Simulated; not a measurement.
# Cs2Cl6AgSb, PBE: a self-consistent calculation at fixed positions

Program: an electronic-structure code (development build), plane waves with its own PAW datasets. The cell is a crystal's, with a point defect. It was generated, and needn't be a real material.

## Input

Lengths are in Å, energies in eV and positions fractional. Keys for the starting density, mixing and convergence are left out.

```yaml
crystal:
  lattice:
    - [0.029636, 5.19681, 5.190638]
    - [5.182652, -0.035658, 5.255932]
    - [5.23581, 5.315262, -0.088816]
  atoms:
    - { symbol: Cs, position: [0.209766, 0.261928, 0.260083] }
    - { symbol: Cs, position: [0.725408, 0.747343, 0.781396] }
    - { symbol: Cl, position: [0.989435, 0.038056, 0.025032] }
    - { symbol: Ag, position: [0.515407, 0.492703, 0.517328] }
    - { symbol: Cl, position: [0.754227, 0.269291, 0.233721] }
    - { symbol: Cl, position: [0.261069, 0.757735, 0.232592] }
    - { symbol: Sb, position: [0.245385, 0.776642, 0.759171] }
    - { symbol: Cl, position: [0.756641, 0.246774, 0.763258] }
    - { symbol: Cl, position: [0.238032, 0.249565, 0.753174] }
    - { symbol: Cl, position: [0.756246, 0.796826, 0.186135] }
kpoints:
  mp_grid: { grid: [3, 3, 3], shift: [0.0, 0.5, 0.0] }
magnetization:
  spin_polarized: false
scf:
  occupations: { method: fermi_dirac }
  lower_state_search: "off"
hamiltonian:
  pseudopotentials: { kind: paw }
  xc: pbe
total_charge: 1
basis:
  ecutwfc: 420
```

## Result

- Free energy: -31903.4204 eV per cell, -3190.3420 eV per atom (its zero depends on the PAW datasets)
- Energy extrapolated to zero smearing: -31903.2844 eV per cell
- Valence electrons: 93
- k-points at the start of the run: 14
- Spin: not polarised

Electrons near each atom are the smooth valence density's integral over a sphere (radii in Å: Cs 1.40, Cl 1.28, Ag 1.40, Sb 1.40). The spheres may overlap, only waves up to 11 Å⁻¹ are summed, and the values aren't ionic charges.

| Atom | Electrons |
|---|---|
| Cs 1 | 6.66 |
| Cs 2 | 6.67 |
| Cl 3 | 6.08 |
| Ag 4 | 17.85 |
| Cl 5 | 6.16 |
| Cl 6 | 6.08 |
| Sb 7 | 12.76 |
| Cl 8 | 6.11 |
| Cl 9 | 6.08 |
| Cl 10 | 6.07 |

Long-wave Fourier components of the smooth valence density, as its integral over the cell times exp(-iG·r), in electrons:

| h k l | d, Å | Re | Im |
|---|---|---|---|
| 0 0 1 | 6.156 | -5.31 | 8.01 |
| 0 1 0 | 6.073 | -8.36 | 4.20 |
| 1 1 1 | 6.020 | -9.46 | 7.21 |
| 1 0 0 | 5.974 | -9.41 | -4.48 |
| 1 0 1 | 5.272 | 26.6 | -1.84 |
| 1 1 0 | 5.266 | 27.5 | -5.73 |
| 0 1 1 | 5.194 | 14.5 | 2.06 |
| 0 1 -1 | 3.781 | 24.8 | 3.67 |
| 1 1 2 | 3.729 | 11.2 | -1.68 |
| 1 0 -1 | 3.706 | 12.2 | 4.51 |
| 1 2 1 | 3.690 | 12.4 | 0.66 |
| 2 1 1 | 3.672 | 22.7 | -4.38 |
| 1 -1 0 | 3.671 | 11.6 | 0.57 |
| 1 0 2 | 3.215 | -7.61 | 9.90 |

This state isn't known to be the ground state.
